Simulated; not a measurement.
# Mg4Se4Al, r2SCAN: a self-consistent calculation at fixed positions

Program: an electronic-structure code (development build), plane waves with its own PAW datasets. The cell is a crystal's, with a point defect. It was generated, and needn't be a real material.

## Input

Lengths are in Å, energies in eV and positions fractional. Keys for the starting density, mixing and convergence are left out.

```yaml
crystal:
  lattice:
    - [-2.849948, -0.122388, 2.810761]
    - [2.789959, -5.841018, 2.995548]
    - [2.973987, 5.780271, 2.690026]
  atoms:
    - { symbol: Mg, position: [0.957716, 0.982237, 0.994082] }
    - { symbol: Mg, position: [0.968035, 0.482532, 0.480624] }
    - { symbol: Mg, position: [0.519283, 0.994036, 0.490436] }
    - { symbol: Mg, position: [0.529719, 0.515912, 0.009467] }
    - { symbol: Se, position: [0.05532, 0.241515, 0.755001] }
    - { symbol: Se, position: [0.023403, 0.764737, 0.245311] }
    - { symbol: Se, position: [0.523708, 0.253747, 0.235082] }
    - { symbol: Se, position: [0.533636, 0.751548, 0.741554] }
    - { symbol: Al, position: [0.916542, 0.361494, 0.100501] }
kpoints:
  mp_grid: { grid: [5, 3, 3], shift: [0.0, 0.0, 0.5] }
magnetization:
  spin_polarized: false
scf:
  occupations: { method: fermi_dirac }
  lower_state_search: "off"
hamiltonian:
  pseudopotentials: { kind: paw }
  xc: r2scan
basis:
  ecutwfc: 500
```

## Result

- Free energy: -30162.2539 eV per cell, -3351.3615 eV per atom (its zero depends on the PAW datasets)
- Energy extrapolated to zero smearing: -30162.2028 eV per cell
- Valence electrons: 107
- k-points at the start of the run: 23
- Spin: not polarised

Electrons near each atom are the smooth valence density's integral over a sphere (radii in Å: Mg 1.40, Se 1.40, Al 1.40). The spheres may overlap, only waves up to 11 Å⁻¹ are summed, and the values aren't ionic charges.

| Atom | Electrons |
|---|---|
| Mg 1 | 8.94 |
| Mg 2 | 8.87 |
| Mg 3 | 8.73 |
| Mg 4 | 9.18 |
| Se 5 | 15.15 |
| Se 6 | 15.12 |
| Se 7 | 15.30 |
| Se 8 | 15.10 |
| Al 9 | 2.92 |

Long-wave Fourier components of the smooth valence density, as its integral over the cell times exp(-iG·r), in electrons:

| h k l | d, Å | Re | Im |
|---|---|---|---|
| 0 1 0 | 6.688 | 0.55 | -0.39 |
| 0 0 1 | 6.591 | 3.35 | -3.03 |
| 0 1 -1 | 5.802 | -0.14 | -2.94 |
| 0 1 1 | 4.047 | -1.48 | 1.20 |
| 1 0 0 | 3.997 | 0.36 | 5.16 |
| 0 2 -1 | 3.511 | -5.78 | 0.53 |
| 1 0 -1 | 3.490 | -1.27 | 2.18 |
| 0 1 -2 | 3.469 | -1.58 | -0.44 |
| 1 1 0 | 3.466 | -1.70 | -1.84 |
| 1 -1 0 | 3.397 | 4.08 | 0.05 |
| 1 1 -1 | 3.389 | -16.1 | 12.9 |
| 1 0 1 | 3.350 | 2.82 | 0.57 |
| 0 2 0 | 3.344 | -17.6 | 4.86 |
| 0 0 2 | 3.296 | -16.9 | -1.75 |

This state isn't known to be the ground state.
